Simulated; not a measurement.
# Sb4B2Lu8, RPBE: a self-consistent calculation at fixed positions

Program: an electronic-structure code (development build), plane waves with its own PAW datasets. The cell is a slab in vacuum. It was generated, and needn't be a real material.

## Input

Lengths are in Å, energies in eV and positions fractional. Keys for the starting density, mixing and convergence are left out.

```yaml
crystal:
  lattice:
    - [8.300466, 0.0, 0.0]
    - [1.669619, -5.111532, 0.0]
    - [0.0, 0.0, 25.50049564]
  atoms:
    - { symbol: Sb, position: [0.125694, 0.299212, 0.43469849] }
    - { symbol: Sb, position: [0.979485, 0.823866, 0.61391894] }
    - { symbol: Sb, position: [0.718657, 0.503907, 0.40783535] }
    - { symbol: Sb, position: [0.568281, 0.033158, 0.58738517] }
    - { symbol: B, position: [0.326656, 0.695678, 0.38499167] }
    - { symbol: B, position: [0.171703, 0.242867, 0.56213681] }
    - { symbol: Lu, position: [0.503538, 0.123601, 0.33332686] }
    - { symbol: Lu, position: [0.345399, 0.679599, 0.51009454] }
    - { symbol: Lu, position: [0.96556, 0.862587, 0.48677793] }
    - { symbol: Lu, position: [0.803253, 0.394349, 0.66667315] }
    - { symbol: Lu, position: [0.955953, 0.884579, 0.36134934] }
    - { symbol: Lu, position: [0.809322, 0.419968, 0.53753261] }
    - { symbol: Lu, position: [0.516867, 0.103612, 0.46145597] }
    - { symbol: Lu, position: [0.354876, 0.641598, 0.64000821] }
kpoints:
  mp_grid: { grid: [3, 4, 1], shift: [0.5, 0.5, 0.0] }
magnetization:
  spin_polarized: false
scf:
  occupations: { method: fermi_dirac }
  lower_state_search: "off"
hamiltonian:
  pseudopotentials: { kind: paw }
  xc: rpbe
efield:
  axis: 3
  dipole_correction: true
  amplitude: -0.069
basis:
  ecutwfc: 420
```

## Result

- Free energy: -144235.4974 eV per cell, -10302.5355 eV per atom (its zero depends on the PAW datasets)
- Energy extrapolated to zero smearing: -144235.2255 eV per cell
- Valence electrons: 266
- k-points at the start of the run: 6
- Spin: not polarised

Electrons near each atom are the smooth valence density's integral over a sphere (radii in Å: Sb 1.40, B 1.15, Lu 1.40). The spheres may overlap, only waves up to 11 Å⁻¹ are summed, and the values aren't ionic charges.

| Atom | Electrons |
|---|---|
| Sb 1 | 13.00 |
| Sb 2 | 13.07 |
| Sb 3 | 12.94 |
| Sb 4 | 12.95 |
| B 5 | 2.07 |
| B 6 | 2.05 |
| Lu 7 | 22.60 |
| Lu 8 | 22.78 |
| Lu 9 | 22.88 |
| Lu 10 | 22.65 |
| Lu 11 | 22.64 |
| Lu 12 | 22.75 |
| Lu 13 | 22.78 |
| Lu 14 | 22.66 |

Long-wave Fourier components of the smooth valence density, as its integral over the cell times exp(-iG·r), in electrons:

| h k l | d, Å | Re | Im |
|---|---|---|---|
| 0 0 1 | 25.500 | -209 | 2.14 |
| 0 0 2 | 12.750 | 85.2 | -1.25 |
| 0 0 3 | 8.500 | 13.1 | -3.28 |
| 1 0 0 | 7.890 | -4.45 | 26.8 |
| 1 0 1 | 7.538 | -2.98 | -12.6 |
| 1 0 -1 | 7.538 | 4.36 | -22.0 |
| 1 0 2 | 6.709 | 7.46 | -1.74 |
| 1 0 -2 | 6.709 | 3.47 | -2.00 |
| 0 0 4 | 6.375 | -28.3 | 9.31 |
| 1 0 3 | 5.783 | -3.75 | 3.39 |
| 1 0 -3 | 5.783 | -6.67 | 23.0 |
| 0 1 0 | 5.112 | 4.80 | 12.0 |
| 0 0 5 | 5.100 | -19.6 | -13.6 |
| 1 1 0 | 5.068 | 29.1 | 22.3 |

This state isn't known to be the ground state.
